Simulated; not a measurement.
# Hf2Tl2S4O2, r2SCAN0: a self-consistent calculation at fixed positions

Program: an electronic-structure code (development build), plane waves with its own PAW datasets. The cell is a known structure type with other elements put in, at an estimated volume. It was generated, and needn't be a real material.

## Input

Lengths are in Å, energies in eV and positions fractional. Keys for the starting density, mixing and convergence are left out.

```yaml
crystal:
  lattice:
    - [3.91865, 0.0, 0.0]
    - [0.0, 3.924573, 0.0]
    - [0.0, 0.0, 12.494091]
  atoms:
    - { symbol: Hf, position: [0.25, 0.25, 0.09877] }
    - { symbol: Hf, position: [0.75, 0.75, 0.90123] }
    - { symbol: Tl, position: [0.25, 0.25, 0.60793] }
    - { symbol: Tl, position: [0.75, 0.75, 0.39207] }
    - { symbol: S, position: [0.25, 0.25, 0.4081] }
    - { symbol: S, position: [0.75, 0.75, 0.5919] }
    - { symbol: S, position: [0.25, 0.25, 0.7956] }
    - { symbol: S, position: [0.75, 0.75, 0.2044] }
    - { symbol: O, position: [0.75, 0.25, 0.0] }
    - { symbol: O, position: [0.25, 0.75, 0.0] }
kpoints:
  mp_grid: { grid: [3, 3, 1], shift: [0, 0, 0] }
magnetization:
  spin_polarized: false
scf:
  occupations: { method: fermi_dirac }
hamiltonian:
  pseudopotentials: { kind: paw }
  xc: r2scan0
basis:
  ecutwfc: 500
```

## Result

The hybrid ran on the mesh above. Its free energy and density were then corrected to a 5×5×2 mesh, by adding the change that an r2SCAN run showed between the two meshes.

- Free energy: -59134.2070 eV per cell, -5913.4207 eV per atom (its zero depends on the PAW datasets)
- Valence electrons: 114
- k-points at the start of the run: 4
- Spin: not polarised

Electrons near each atom are the smooth valence density's integral over a sphere (radii in Å: Hf 1.40, Tl 1.40, S 1.32, O 0.95). The spheres may overlap, only waves up to 11 Å⁻¹ are summed, and the values aren't ionic charges.

| Atom | Electrons |
|---|---|
| Hf 1 | 23.46 |
| Hf 2 | 23.46 |
| Tl 3 | 11.42 |
| Tl 4 | 11.42 |
| S 5 | 5.38 |
| S 6 | 5.38 |
| S 7 | 5.38 |
| S 8 | 5.38 |
| O 9 | 5.72 |
| O 10 | 5.72 |

Long-wave Fourier components of the smooth valence density, as its integral over the cell times exp(-iG·r), in electrons:

| h k l | d, Å | Re | Im |
|---|---|---|---|
| 0 0 1 | 12.494 | 27.0 | 0.00 |
| 0 0 2 | 6.247 | 26.5 | 0.00 |
| 0 0 3 | 4.165 | 2.26 | 0.00 |
| 0 1 1 | 3.744 | -9.11 | 0.00 |
| 0 1 -1 | 3.744 | 9.11 | 0.00 |
| 1 0 1 | 3.739 | -9.10 | 0.00 |
| 1 0 -1 | 3.739 | 9.10 | 0.00 |
| 0 1 2 | 3.323 | -40.4 | 0.00 |
| 0 1 -2 | 3.323 | 40.4 | 0.00 |
| 1 0 2 | 3.320 | -40.3 | 0.00 |
| 1 0 -2 | 3.320 | 40.3 | 0.00 |
| 0 0 4 | 3.123 | -33.1 | 0.00 |
| 0 1 3 | 2.856 | -28.1 | 0.00 |
| 0 1 -3 | 2.856 | 28.1 | 0.00 |

This state isn't known to be the ground state.
